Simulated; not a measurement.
# MgAg2S4Sr, PBEsol: a self-consistent calculation at fixed positions

Program: an electronic-structure code (development build), plane waves with its own PAW datasets. The cell is a known structure type with other elements put in, at an estimated volume. It was generated, and needn't be a real material.

## Input

Lengths are in Å, energies in eV and positions fractional. Keys for the starting density, mixing and convergence are left out.

```yaml
crystal:
  lattice:
    - [-3.384586, 3.384586, 3.973964]
    - [3.384586, -3.384586, 3.973964]
    - [3.384586, 3.384586, -3.973964]
  atoms:
    - { symbol: Mg, position: [0.5, 0.5, 0.0] }
    - { symbol: Ag, position: [0.75, 0.25, 0.5] }
    - { symbol: Ag, position: [0.25, 0.75, 0.5] }
    - { symbol: S, position: [0.5323, 0.5323, 0.3766] }
    - { symbol: S, position: [0.4677, 0.8443, 0.0] }
    - { symbol: S, position: [0.1557, 0.1557, 0.6234] }
    - { symbol: S, position: [0.8443, 0.4677, 0.0] }
    - { symbol: Sr, position: [0.0, 0.0, 0.0] }
kpoints:
  mp_grid: { grid: [4, 4, 4], shift: [0.0, 0.0, 0.0] }
magnetization:
  spin_polarized: false
scf:
  occupations: { method: fermi_dirac }
  lower_state_search: "off"
hamiltonian:
  pseudopotentials: { kind: paw }
  xc: pbesol
basis:
  ecutwfc: 420
```

## Result

- Free energy: -23993.4408 eV per cell, -2999.1801 eV per atom (its zero depends on the PAW datasets)
- Energy extrapolated to zero smearing: -23993.3725 eV per cell
- Valence electrons: 82
- k-points at the start of the run: 13
- Spin: not polarised

Electrons near each atom are the smooth valence density's integral over a sphere (radii in Å: Mg 1.40, Ag 1.40, S 1.32, Sr 1.40). The spheres may overlap, only waves up to 11 Å⁻¹ are summed, and the values aren't ionic charges.

| Atom | Electrons |
|---|---|
| Mg 1 | 9.97 |
| Ag 2 | 17.96 |
| Ag 3 | 17.96 |
| S 4 | 5.32 |
| S 5 | 5.32 |
| S 6 | 5.32 |
| S 7 | 5.32 |
| Sr 8 | 7.93 |

Long-wave Fourier components of the smooth valence density, as its integral over the cell times exp(-iG·r), in electrons:

| h k l | d, Å | Re | Im |
|---|---|---|---|
| 0 1 0 | 5.153 | -5.28 | 0.00 |
| 0 1 -1 | 5.153 | -5.28 | 0.00 |
| 1 0 0 | 5.153 | -5.28 | 0.00 |
| 1 0 -1 | 5.153 | -5.28 | 0.00 |
| 0 0 1 | 4.787 | -13.9 | 0.00 |
| 1 -1 0 | 4.787 | -13.9 | 0.00 |
| 1 1 -1 | 3.974 | -21.4 | 0.00 |
| 1 -1 1 | 3.385 | 30.8 | 0.00 |
| 1 -1 -1 | 3.385 | 30.8 | 0.00 |
| 0 2 -1 | 3.058 | 36.7 | 8.61 |
| 1 1 0 | 3.058 | 36.7 | -8.61 |
| 1 1 -2 | 3.058 | 36.7 | -8.61 |
| 2 0 -1 | 3.058 | 36.7 | 8.61 |
| 0 1 1 | 2.829 | -1.27 | 5.06 |

This state isn't known to be the ground state.
